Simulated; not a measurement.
# Fe2Br6Cs2, r2SCAN +U: a self-consistent calculation at fixed positions

Program: an electronic-structure code (development build), plane waves with its own PAW datasets. The cell is a known structure type with other elements put in, at an estimated volume. It was generated, and needn't be a real material.

## Input

Lengths are in Å, energies in eV and positions fractional. Keys for the starting density, mixing and convergence are left out.

```yaml
crystal:
  lattice:
    - [5.43714735, 0.0, 0.0]
    - [0.0, 5.43714735, 0.0]
    - [0.0, 0.0, 10.8742947]
  atoms:
    - { symbol: Fe, position: [0.0, 0.0, 0.0], spin: 4.0 }
    - { symbol: Fe, position: [0.0, 0.0, 0.5], spin: -4.0 }
    - { symbol: Br, position: [0.5, 0.0, 0.0] }
    - { symbol: Br, position: [0.5, 0.0, 0.5] }
    - { symbol: Br, position: [0.0, 0.5, 0.0] }
    - { symbol: Br, position: [0.0, 0.5, 0.5] }
    - { symbol: Br, position: [0.0, 0.0, 0.25] }
    - { symbol: Br, position: [0.0, 0.0, 0.75] }
    - { symbol: Cs, position: [0.5, 0.5, 0.25] }
    - { symbol: Cs, position: [0.5, 0.5, 0.75] }
kpoints:
  mp_grid: { grid: [4, 4, 2], shift: [0.0, 0.0, 0.5] }
magnetization:
  spin_polarized: true
scf:
  occupations: { method: fermi_dirac }
hamiltonian:
  pseudopotentials: { kind: paw }
  xc: r2scan
  hubbard:
    projectors: all-electron-ortho-atomic
    sites: [{ species: Fe, l: d, u_eff: 1.61 }]
basis:
  ecutwfc: 500
```

## Result

- Free energy: -37112.5728 eV per cell, -3711.2573 eV per atom (its zero depends on the PAW datasets)
- Energy extrapolated to zero smearing: -37112.5727 eV per cell
- Valence electrons: 92
- k-points at the start of the run: 16 (the crystal's symmetry wasn't imposed)
- Spin: collinear
- Total spin moment of the cell: about 0.0 μB

Electrons near each atom are the smooth valence density's integral over a sphere (radii in Å: Fe 1.40, Br 1.40, Cs 1.40). The spheres may overlap, only waves up to 11 Å⁻¹ are summed, and the values aren't ionic charges. The spin moments are the program's own, from other spheres that don't overlap.

| Atom | Electrons | Spin moment, μB |
|---|---|---|
| Fe 1 | 14.75 | 3.67 |
| Fe 2 | 14.75 | -3.67 |
| Br 3 | 6.13 | 0.03 |
| Br 4 | 6.13 | -0.03 |
| Br 5 | 6.13 | 0.03 |
| Br 6 | 6.13 | -0.03 |
| Br 7 | 6.12 | 0.00 |
| Br 8 | 6.12 | 0.00 |
| Cs 9 | 6.68 | 0.00 |
| Cs 10 | 6.68 | 0.00 |

Long-wave Fourier components of the smooth valence density, as the integral over the cell of the density times exp(-iG·r), in electrons:

| h k l | d, Å | Re | Im |
|---|---|---|---|
| 0 0 2 | 5.437 | 26.5 | 0.00 |
| 0 1 0 | 5.437 | 26.3 | 0.00 |
| 1 0 0 | 5.437 | 26.3 | 0.00 |
| 0 1 2 | 3.845 | 25.6 | 0.00 |
| 0 1 -2 | 3.845 | 25.6 | 0.00 |
| 1 0 2 | 3.845 | 25.6 | 0.00 |
| 1 0 -2 | 3.845 | 25.6 | 0.00 |
| 1 1 0 | 3.845 | 25.5 | 0.00 |
| 1 -1 0 | 3.845 | 25.5 | 0.00 |
| 1 1 2 | 3.139 | -2.25 | 0.00 |
| 1 1 -2 | 3.139 | -2.25 | 0.00 |
| 1 -1 2 | 3.139 | -2.25 | 0.00 |
| 1 -1 -2 | 3.139 | -2.25 | 0.00 |
| 0 0 4 | 2.719 | 40.3 | 0.00 |

This state isn't known to be the ground state.
